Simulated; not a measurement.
# Te4Sr2PAs3, r2SCAN: a self-consistent calculation at fixed positions

Program: an electronic-structure code (development build), plane waves with its own PAW datasets. The cell is a crystal's, with a point defect. It was generated, and needn't be a real material.

## Input

Lengths are in Å, energies in eV and positions fractional. Keys for the starting density, mixing and convergence are left out.

```yaml
crystal:
  lattice:
    - [2.181158, 3.779177, -0.00938]
    - [-2.133791, 3.75183, 0.01645]
    - [-0.110793, 0.017509, 18.652378]
  atoms:
    - { symbol: Te, position: [0.457315, 0.178068, 0.189393] }
    - { symbol: Te, position: [0.668753, 0.638841, 0.659393] }
    - { symbol: Te, position: [0.289768, 0.348844, 0.329317] }
    - { symbol: Te, position: [0.628761, 0.695252, 0.809153] }
    - { symbol: Sr, position: [0.002062, 0.027395, 0.009675] }
    - { symbol: Sr, position: [0.983819, 0.950883, 0.489492] }
    - { symbol: P, position: [0.393047, 0.261315, 0.615677] }
    - { symbol: As, position: [0.696657, 0.72091, 0.112002] }
    - { symbol: As, position: [0.301766, 0.438581, 0.880019] }
    - { symbol: As, position: [0.695277, 0.659073, 0.390321] }
kpoints:
  mp_grid: { grid: [5, 5, 1], shift: [0.5, 0.5, 0.0] }
magnetization:
  spin_polarized: false
scf:
  occupations: { method: fermi_dirac }
  lower_state_search: "off"
hamiltonian:
  pseudopotentials: { kind: paw }
  xc: r2scan
total_charge: 2
basis:
  ecutwfc: 500
```

## Result

- Free energy: -50458.3925 eV per cell, -5045.8392 eV per atom (its zero depends on the PAW datasets)
- Energy extrapolated to zero smearing: -50458.2849 eV per cell
- Valence electrons: 132
- k-points at the start of the run: 13
- Spin: not polarised

Electrons near each atom are the smooth valence density's integral over a sphere (radii in Å: Te 1.40, Sr 1.40, P 1.39, As 1.40). The spheres may overlap, only waves up to 11 Å⁻¹ are summed, and the values aren't ionic charges.

| Atom | Electrons |
|---|---|
| Te 1 | 14.16 |
| Te 2 | 14.04 |
| Te 3 | 14.03 |
| Te 4 | 13.94 |
| Sr 5 | 7.94 |
| Sr 6 | 7.97 |
| P 7 | 4.37 |
| As 8 | 14.22 |
| As 9 | 13.86 |
| As 10 | 14.07 |

Long-wave Fourier components of the smooth valence density, as its integral over the cell times exp(-iG·r), in electrons:

| h k l | d, Å | Re | Im |
|---|---|---|---|
| 0 0 1 | 18.651 | 2.59 | -7.39 |
| 0 0 2 | 9.326 | -12.0 | 8.53 |
| 0 0 3 | 6.217 | -4.45 | -10.2 |
| 0 0 4 | 4.663 | -37.5 | -0.22 |
| 1 1 0 | 3.765 | -31.3 | -3.31 |
| 1 0 0 | 3.764 | -28.2 | 13.7 |
| 0 0 5 | 3.730 | 4.41 | -5.18 |
| 0 1 0 | 3.723 | -20.1 | 14.6 |
| 1 0 -1 | 3.696 | 1.60 | -6.62 |
| 1 1 1 | 3.692 | 14.0 | 20.7 |
| 1 1 -1 | 3.689 | -14.4 | -6.60 |
| 1 0 1 | 3.683 | -8.64 | -4.76 |
| 0 1 1 | 3.659 | -12.3 | -13.7 |
| 0 1 -1 | 3.643 | 18.4 | 7.90 |

This state isn't known to be the ground state.
